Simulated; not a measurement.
# Au2Ag2Te4, HSE06: a self-consistent calculation at fixed positions

Program: an electronic-structure code (development build), plane waves with its own PAW datasets. The cell matches entry 9003557 of the Crystallography Open Database, at 1.049 times its volume per atom.

## Input

Lengths are in Å, energies in eV and positions fractional. Keys for the starting density, mixing and convergence are left out.

```yaml
crystal:
  lattice:
    - [5.206377, 0.0, 0.0]
    - [0.0, 4.490043, 0.0]
    - [0.005273, 0.0, 7.556563]
  atoms:
    - { symbol: Au, position: [0.0, 0.0, 0.0] }
    - { symbol: Au, position: [0.0, 0.0, 0.5] }
    - { symbol: Ag, position: [0.5, 0.5, 0.0] }
    - { symbol: Ag, position: [0.5, 0.5, 0.5] }
    - { symbol: Te, position: [0.6277, 0.0, 0.2509] }
    - { symbol: Te, position: [0.3723, 0.0, 0.7491] }
    - { symbol: Te, position: [0.1089, 0.5, 0.2582] }
    - { symbol: Te, position: [0.8911, 0.5, 0.7418] }
kpoints:
  mp_grid: { grid: [2, 3, 2], shift: [0, 0, 0] }
magnetization:
  spin_polarized: false
scf:
  occupations: { method: fermi_dirac }
hamiltonian:
  pseudopotentials: { kind: paw }
  xc: hse06
basis:
  ecutwfc: 420
```

## Result

The hybrid ran on the mesh above. Its free energy and density were then corrected to a 4×4×3 mesh, by adding the change that a PBE run showed between the two meshes.

- Free energy: -69427.5913 eV per cell, -8678.4489 eV per atom (its zero depends on the PAW datasets)
- Valence electrons: 140
- k-points at the start of the run: 8
- Spin: not polarised

Electrons near each atom are the smooth valence density's integral over a sphere (radii in Å: Au 1.40, Ag 1.40, Te 1.40). The spheres may overlap, only waves up to 11 Å⁻¹ are summed, and the values aren't ionic charges.

| Atom | Electrons |
|---|---|
| Au 1 | 17.87 |
| Au 2 | 17.91 |
| Ag 3 | 18.05 |
| Ag 4 | 18.10 |
| Te 5 | 14.11 |
| Te 6 | 14.11 |
| Te 7 | 14.08 |
| Te 8 | 14.08 |

Long-wave Fourier components of the smooth valence density, as its integral over the cell times exp(-iG·r), in electrons:

| h k l | d, Å | Re | Im |
|---|---|---|---|
| 0 0 1 | 7.557 | -1.64 | 0.00 |
| 1 0 0 | 5.206 | 1.33 | 0.00 |
| 0 1 0 | 4.490 | -1.05 | 0.00 |
| 1 0 1 | 4.289 | 1.22 | 0.00 |
| 1 0 -1 | 4.286 | -2.90 | 0.00 |
| 0 1 1 | 3.860 | 1.04 | 0.00 |
| 0 1 -1 | 3.860 | 1.04 | 0.00 |
| 0 0 2 | 3.778 | 12.5 | 0.00 |
| 1 1 0 | 3.400 | 22.9 | 0.00 |
| 1 -1 0 | 3.400 | 22.9 | 0.00 |
| 1 1 1 | 3.101 | 26.8 | 0.00 |
| 1 -1 1 | 3.101 | 26.8 | 0.00 |
| 1 1 -1 | 3.100 | -25.1 | 0.00 |
| 1 -1 -1 | 3.100 | -25.1 | 0.00 |

This state isn't known to be the ground state.
